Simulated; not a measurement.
# Sc2Zn2S2O2, PBE: a self-consistent calculation at fixed positions

Program: an electronic-structure code (development build), plane waves with its own PAW datasets. The cell is a known structure type with other elements put in, at an estimated volume. It was generated, and needn't be a real material.

## Input

Lengths are in Å, energies in eV and positions fractional. Keys for the starting density, mixing and convergence are left out.

```yaml
crystal:
  lattice:
    - [3.686649, 0.0, 0.0]
    - [1.843324, -5.980534, 0.0]
    - [0.0, 0.0, -5.692489]
  atoms:
    - { symbol: Sc, position: [0.39205, 0.2159, 0.75] }
    - { symbol: Sc, position: [0.60795, 0.7841, 0.25] }
    - { symbol: Zn, position: [0.09778, 0.80444, 0.75] }
    - { symbol: Zn, position: [0.90222, 0.19556, 0.25] }
    - { symbol: S, position: [0.69394, 0.61212, 0.75] }
    - { symbol: S, position: [0.30606, 0.38788, 0.25] }
    - { symbol: O, position: [0.0, 0.0, 0.0] }
    - { symbol: O, position: [0.0, 0.0, 0.5] }
kpoints:
  mp_grid: { grid: [5, 3, 3], shift: [0.0, 0.0, 0.5] }
magnetization:
  spin_polarized: false
scf:
  occupations: { method: fermi_dirac, width: 0.0845 }
  lower_state_search: "off"
hamiltonian:
  pseudopotentials: { kind: paw }
  xc: pbe
basis:
  ecutwfc: 420
```

## Result

- Free energy: -13852.4345 eV per cell, -1731.5543 eV per atom (its zero depends on the PAW datasets)
- Energy extrapolated to zero smearing: -13852.3484 eV per cell
- Valence electrons: 70
- k-points at the start of the run: 16
- Spin: not polarised

Electrons near each atom are the smooth valence density's integral over a sphere (radii in Å: Sc 1.40, Zn 1.40, S 1.32, O 0.95). The spheres may overlap, only waves up to 11 Å⁻¹ are summed, and the values aren't ionic charges.

| Atom | Electrons |
|---|---|
| Sc 1 | 9.28 |
| Sc 2 | 9.28 |
| Zn 3 | 12.49 |
| Zn 4 | 12.49 |
| S 5 | 5.54 |
| S 6 | 5.54 |
| O 7 | 5.70 |
| O 8 | 5.70 |

Long-wave Fourier components of the smooth valence density, as its integral over the cell times exp(-iG·r), in electrons:

| h k l | d, Å | Re | Im |
|---|---|---|---|
| 0 1 0 | 5.981 | 14.8 | 0.00 |
| 0 1 1 | 4.123 | -8.12 | 0.00 |
| 0 1 -1 | 4.123 | 8.12 | 0.00 |
| 1 0 0 | 3.523 | 11.3 | 0.00 |
| 1 1 0 | 3.523 | 11.3 | 0.00 |
| 1 0 1 | 2.996 | 12.6 | 0.00 |
| 1 0 -1 | 2.996 | -12.6 | 0.00 |
| 1 1 1 | 2.996 | -12.6 | 0.00 |
| 1 1 -1 | 2.996 | 12.6 | 0.00 |
| 0 2 0 | 2.990 | -14.7 | 0.00 |
| 0 0 2 | 2.846 | -24.5 | 0.00 |
| 1 2 0 | 2.707 | 13.0 | 0.00 |
| 1 -1 0 | 2.707 | 13.0 | 0.00 |
| 0 2 1 | 2.647 | -1.01 | 0.00 |

This state isn't known to be the ground state.
